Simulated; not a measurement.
# In4Ba, a composed functional: a self-consistent calculation at fixed positions

Program: an electronic-structure code (development build), plane waves with its own PAW datasets. The cell is a known structure type with other elements put in, at an estimated volume, with no exact symmetry. It was generated, and needn't be a real material.

## Input

Lengths are in Å, energies in eV and positions fractional. Keys for the starting density, mixing and convergence are left out.

```yaml
crystal:
  lattice:
    - [-0.05445626, 5.06828887, 0.18243061]
    - [4.97830618, -0.05445626, 0.15153689]
    - [2.28230793, 2.29068016, -5.7334113]
  atoms:
    - { symbol: In, position: [0.790287, 0.266315, 0.47674] }
    - { symbol: In, position: [0.282576, 0.691997, 0.48775] }
    - { symbol: In, position: [0.398451, 0.398143, 0.200806] }
    - { symbol: In, position: [0.586941, 0.612206, 0.756135] }
    - { symbol: Ba, position: [0.984375, 0.994929, 0.014647] }
kpoints:
  mp_grid: { grid: [4, 4, 3], shift: [0.5, 0.0, 0.5] }
magnetization:
  spin_polarized: false
scf:
  occupations: { method: gaussian, width: 0.2627 }
  lower_state_search: "off"
hamiltonian:
  pseudopotentials: { kind: paw }
  xc: { exchange: rpbe, correlation: lda }
basis:
  ecutwfc: 420
```

## Result

- Free energy: -28671.8099 eV per cell, -5734.3620 eV per atom (its zero depends on the PAW datasets)
- Energy extrapolated to zero smearing: -28671.7775 eV per cell
- Valence electrons: 62
- k-points at the start of the run: 24
- Spin: not polarised

Electrons near each atom are the smooth valence density's integral over a sphere (radii in Å: In 1.40, Ba 1.40). The spheres may overlap, only waves up to 11 Å⁻¹ are summed, and the values aren't ionic charges.

| Atom | Electrons |
|---|---|
| In 1 | 11.52 |
| In 2 | 11.59 |
| In 3 | 11.66 |
| In 4 | 11.66 |
| Ba 5 | 7.39 |

Long-wave Fourier components of the smooth valence density, as its integral over the cell times exp(-iG·r), in electrons:

| h k l | d, Å | Re | Im |
|---|---|---|---|
| 0 0 1 | 5.880 | -11.0 | -2.62 |
| 1 0 0 | 4.775 | -10.4 | -0.26 |
| 0 1 0 | 4.684 | -14.5 | 0.09 |
| 1 0 1 | 4.527 | -7.62 | -2.49 |
| 0 1 1 | 4.480 | -5.29 | -0.96 |
| 1 -1 0 | 3.590 | 5.80 | 7.70 |
| 1 1 1 | 3.501 | 4.35 | 2.45 |
| 1 0 -1 | 3.215 | 9.44 | 0.46 |
| 0 1 -1 | 3.175 | 15.5 | -0.71 |
| 1 1 0 | 3.142 | 23.7 | -0.96 |
| 1 -1 -1 | 3.074 | 21.0 | -6.59 |
| 1 -1 1 | 3.054 | 19.4 | -3.45 |
| 1 0 2 | 2.994 | 11.2 | 2.50 |
| 0 1 2 | 2.989 | 8.76 | 0.51 |

This state isn't known to be the ground state.
